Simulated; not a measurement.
# Fe2Ni2O4, PBE +U: a self-consistent calculation at fixed positions

Program: an electronic-structure code (development build), plane waves with its own PAW datasets. The cell is a known structure type with other elements put in, at an estimated volume. It was generated, and needn't be a real material.

## Input

Lengths are in Å, energies in eV and positions fractional. Keys for the starting density, mixing and convergence are left out.

```yaml
crystal:
  lattice:
    - [0.67672026, -2.7447607, 0.0]
    - [1.35344053, -2.57790948, -4.84657226]
    - [5.22799725, 2.7447607, 0.0]
  atoms:
    - { symbol: Fe, position: [0.0, 0.0, 0.0] }
    - { symbol: Fe, position: [0.0, 0.5, 0.0] }
    - { symbol: Ni, position: [0.0, 0.25, 0.5] }
    - { symbol: Ni, position: [0.0, 0.75, 0.5] }
    - { symbol: O, position: [0.222, 0.4445, 0.333] }
    - { symbol: O, position: [0.222, 0.9445, 0.333] }
    - { symbol: O, position: [0.778, 0.0555, 0.667] }
    - { symbol: O, position: [0.778, 0.5555, 0.667] }
kpoints:
  mp_grid: { grid: [8, 4, 3], shift: [0.0, 0.5, 0.0] }
magnetization:
  spin_polarized: true
scf:
  occupations: { method: fermi_dirac }
hamiltonian:
  pseudopotentials: { kind: paw }
  xc: pbe
  hubbard:
    projectors: all-electron-ortho-atomic
    sites: [{ species: Fe, l: d, u_eff: 4.34 }]
basis:
  ecutwfc: 420
```

## Result

- Free energy: -22901.6671 eV per cell, -2862.7084 eV per atom (its zero depends on the PAW datasets)
- Energy extrapolated to zero smearing: -22901.6075 eV per cell
- Valence electrons: 92
- k-points at the start of the run: 48 (the crystal's symmetry wasn't imposed)
- Spin: collinear
- Total spin moment of the cell: about 4.0 μB

Electrons near each atom are the smooth valence density's integral over a sphere (radii in Å: Fe 1.40, Ni 1.38, O 0.95). The spheres may overlap, only waves up to 11 Å⁻¹ are summed, and the values aren't ionic charges. The spin moments are the program's own, from other spheres that don't overlap.

| Atom | Electrons | Spin moment, μB |
|---|---|---|
| Fe 1 | 15.78 | 2.86 |
| Fe 2 | 15.78 | 2.86 |
| Ni 3 | 19.08 | -0.96 |
| Ni 4 | 19.08 | -0.96 |
| O 5 | 5.79 | -0.09 |
| O 6 | 5.79 | -0.09 |
| O 7 | 5.79 | -0.09 |
| O 8 | 5.79 | -0.09 |

Long-wave Fourier components of the smooth valence density, as its integral over the cell times exp(-iG·r), in electrons:

| h k l | d, Å | Re | Im |
|---|---|---|---|
| 0 0 1 | 5.675 | -15.2 | 0.00 |
| 0 0 2 | 2.837 | 39.7 | 0.00 |
| 0 2 0 | 2.423 | 7.20 | 0.00 |
| 1 0 -1 | 2.423 | 7.19 | 0.00 |
| 1 2 0 | 2.423 | 7.19 | 0.00 |
| 0 2 1 | 2.353 | 45.4 | 0.00 |
| 1 0 0 | 2.353 | 45.4 | 0.00 |
| 1 2 -1 | 2.353 | 45.4 | 0.00 |
| 0 2 -1 | 2.122 | 27.5 | 0.00 |
| 1 0 -2 | 2.122 | 27.5 | 0.00 |
| 1 2 1 | 2.122 | 27.5 | 0.00 |
| 0 2 2 | 1.988 | -15.3 | 0.00 |
| 1 0 1 | 1.988 | -15.3 | 0.00 |
| 1 2 -2 | 1.988 | -15.3 | 0.00 |

This state isn't known to be the ground state.
